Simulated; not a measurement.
# Cs2TiBr6, a composed functional: a self-consistent calculation at fixed positions

Program: an electronic-structure code (development build), plane waves with its own PAW datasets. The cell is a known structure type with other elements put in, at an estimated volume. It was generated, and needn't be a real material.

## Input

Lengths are in Å, energies in eV and positions fractional. Keys for the starting density, mixing and convergence are left out.

```yaml
crystal:
  lattice:
    - [0.0, 5.379183, 5.379183]
    - [5.379183, 0.0, 5.379183]
    - [5.379183, 5.379183, 0.0]
  atoms:
    - { symbol: Cs, position: [0.25, 0.25, 0.25] }
    - { symbol: Cs, position: [0.75, 0.75, 0.75] }
    - { symbol: Ti, position: [0.0, 0.0, 0.0] }
    - { symbol: Br, position: [0.2306, 0.7694, 0.2306] }
    - { symbol: Br, position: [0.2306, 0.7694, 0.7694] }
    - { symbol: Br, position: [0.7694, 0.2306, 0.7694] }
    - { symbol: Br, position: [0.7694, 0.2306, 0.2306] }
    - { symbol: Br, position: [0.2306, 0.2306, 0.7694] }
    - { symbol: Br, position: [0.7694, 0.7694, 0.2306] }
kpoints:
  mp_grid: { grid: [3, 3, 3], shift: [0.0, 0.0, 0.0] }
magnetization:
  spin_polarized: false
scf:
  occupations: { method: fermi_dirac }
  lower_state_search: "off"
hamiltonian:
  pseudopotentials: { kind: paw }
  xc: { exchange: { b88: 0.2, rpbe: 0.8 }, correlation: lda }
basis:
  ecutwfc: 420
```

## Result

- Free energy: -31015.8713 eV per cell, -3446.2079 eV per atom (its zero depends on the PAW datasets)
- Energy extrapolated to zero smearing: -31015.8710 eV per cell
- Valence electrons: 72
- k-points at the start of the run: 4
- Spin: not polarised

Electrons near each atom are the smooth valence density's integral over a sphere (radii in Å: Cs 1.40, Ti 1.40, Br 1.40). The spheres may overlap, only waves up to 11 Å⁻¹ are summed, and the values aren't ionic charges.

| Atom | Electrons |
|---|---|
| Cs 1 | 6.71 |
| Cs 2 | 6.71 |
| Ti 3 | 10.96 |
| Br 4 | 6.16 |
| Br 5 | 6.16 |
| Br 6 | 6.16 |
| Br 7 | 6.16 |
| Br 8 | 6.16 |
| Br 9 | 6.16 |

Long-wave Fourier components of the smooth valence density, as its integral over the cell times exp(-iG·r), in electrons:

| h k l | d, Å | Re | Im |
|---|---|---|---|
| 0 0 1 | 6.211 | 14.5 | 0.00 |
| 0 1 0 | 6.211 | 14.5 | 0.00 |
| 1 0 0 | 6.211 | 14.5 | 0.00 |
| 1 1 1 | 6.211 | 14.5 | 0.00 |
| 0 1 1 | 5.379 | 8.71 | 0.00 |
| 1 0 1 | 5.379 | 8.71 | 0.00 |
| 1 1 0 | 5.379 | 8.71 | 0.00 |
| 0 1 -1 | 3.804 | 9.43 | 0.00 |
| 1 0 -1 | 3.804 | 9.43 | 0.00 |
| 1 1 2 | 3.804 | 9.43 | 0.00 |
| 1 2 1 | 3.804 | 9.43 | 0.00 |
| 1 -1 0 | 3.804 | 9.43 | 0.00 |
| 2 1 1 | 3.804 | 9.43 | 0.00 |
| 0 1 2 | 3.244 | 6.80 | 0.00 |

This state isn't known to be the ground state.
